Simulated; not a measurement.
# Cu4S8Er4, PBE: a self-consistent calculation at fixed positions

Program: an electronic-structure code (development build), plane waves with its own PAW datasets. The cell is disordered. It was generated, and needn't be a real material.

## Input

Lengths are in Å, energies in eV and positions fractional. Keys for the starting density, mixing and convergence are left out.

```yaml
crystal:
  lattice:
    - [6.784571, 0.207635, -0.149131]
    - [-0.770128, 6.857113, 1.651481]
    - [0.01485, -0.519244, 7.653156]
  atoms:
    - { symbol: Cu, position: [0.397823, 0.29325, 0.843058] }
    - { symbol: Cu, position: [0.633545, 0.655669, 0.500894] }
    - { symbol: Cu, position: [0.338623, 0.897214, 0.496868] }
    - { symbol: Cu, position: [0.243924, 0.098947, 0.163691] }
    - { symbol: S, position: [0.96903, 0.516887, 0.220341] }
    - { symbol: S, position: [0.720268, 0.867418, 0.200403] }
    - { symbol: S, position: [0.10997, 0.877793, 0.801755] }
    - { symbol: S, position: [0.881434, 0.174622, 0.25183] }
    - { symbol: Er, position: [0.101982, 0.510232, 0.575657] }
    - { symbol: Er, position: [0.728331, 0.139699, 0.629999] }
    - { symbol: Er, position: [0.399372, 0.529508, 0.179809] }
    - { symbol: Er, position: [0.782213, 0.564145, 0.885953] }
    - { symbol: S, position: [0.954399, 0.889017, 0.454825] }
    - { symbol: S, position: [0.346227, 0.241608, 0.493213] }
    - { symbol: S, position: [0.926354, 0.059315, 0.974955] }
    - { symbol: S, position: [0.388421, 0.688559, 0.80239] }
kpoints:
  mp_grid: { grid: [3, 3, 3], shift: [0.0, 0.0, 0.5] }
magnetization:
  spin_polarized: false
scf:
  occupations: { method: fermi_dirac }
  lower_state_search: "off"
hamiltonian:
  pseudopotentials: { kind: paw }
  xc: pbe
basis:
  ecutwfc: 420
```

## Result

- Free energy: -82064.9167 eV per cell, -5129.0573 eV per atom (its zero depends on the PAW datasets)
- Energy extrapolated to zero smearing: -82063.7277 eV per cell
- Valence electrons: 212
- k-points at the start of the run: 14
- Spin: not polarised

Electrons near each atom are the smooth valence density's integral over a sphere (radii in Å: Cu 1.40, S 1.32, Er 1.40). The spheres may overlap, only waves up to 11 Å⁻¹ are summed, and the values aren't ionic charges.

| Atom | Electrons |
|---|---|
| Cu 1 | 18.16 |
| Cu 2 | 18.23 |
| Cu 3 | 18.31 |
| Cu 4 | 18.10 |
| S 5 | 5.26 |
| S 6 | 5.21 |
| S 7 | 5.18 |
| S 8 | 5.27 |
| Er 9 | 20.00 |
| Er 10 | 19.93 |
| Er 11 | 19.91 |
| Er 12 | 19.95 |
| S 13 | 5.23 |
| S 14 | 5.28 |
| S 15 | 5.24 |
| S 16 | 5.28 |

Long-wave Fourier components of the smooth valence density, as the integral over the cell of the density times exp(-iG·r), in electrons:

| h k l | d, Å | Re | Im |
|---|---|---|---|
| 0 0 1 | 7.563 | -24.0 | 11.9 |
| 0 1 0 | 6.973 | -19.6 | -0.27 |
| 1 0 0 | 6.765 | -19.5 | -12.6 |
| 0 1 1 | 5.610 | -3.69 | -29.8 |
| 1 -1 0 | 5.066 | 17.2 | -7.63 |
| 1 0 -1 | 5.063 | 24.2 | -4.01 |
| 1 0 1 | 5.022 | -21.9 | -0.72 |
| 0 1 -1 | 4.750 | -17.3 | -9.60 |
| 1 1 0 | 4.669 | -6.64 | -8.56 |
| 1 -1 -1 | 4.479 | 24.4 | -0.97 |
| 1 1 1 | 4.174 | -17.1 | -1.76 |
| 1 -1 1 | 3.983 | 50.1 | -44.2 |
| 1 1 -1 | 3.799 | 22.6 | 7.96 |
| 0 0 2 | 3.782 | 13.2 | -20.8 |

This state isn't known to be the ground state. Spin polarisation was switched off, and a magnetic state may lie much lower.
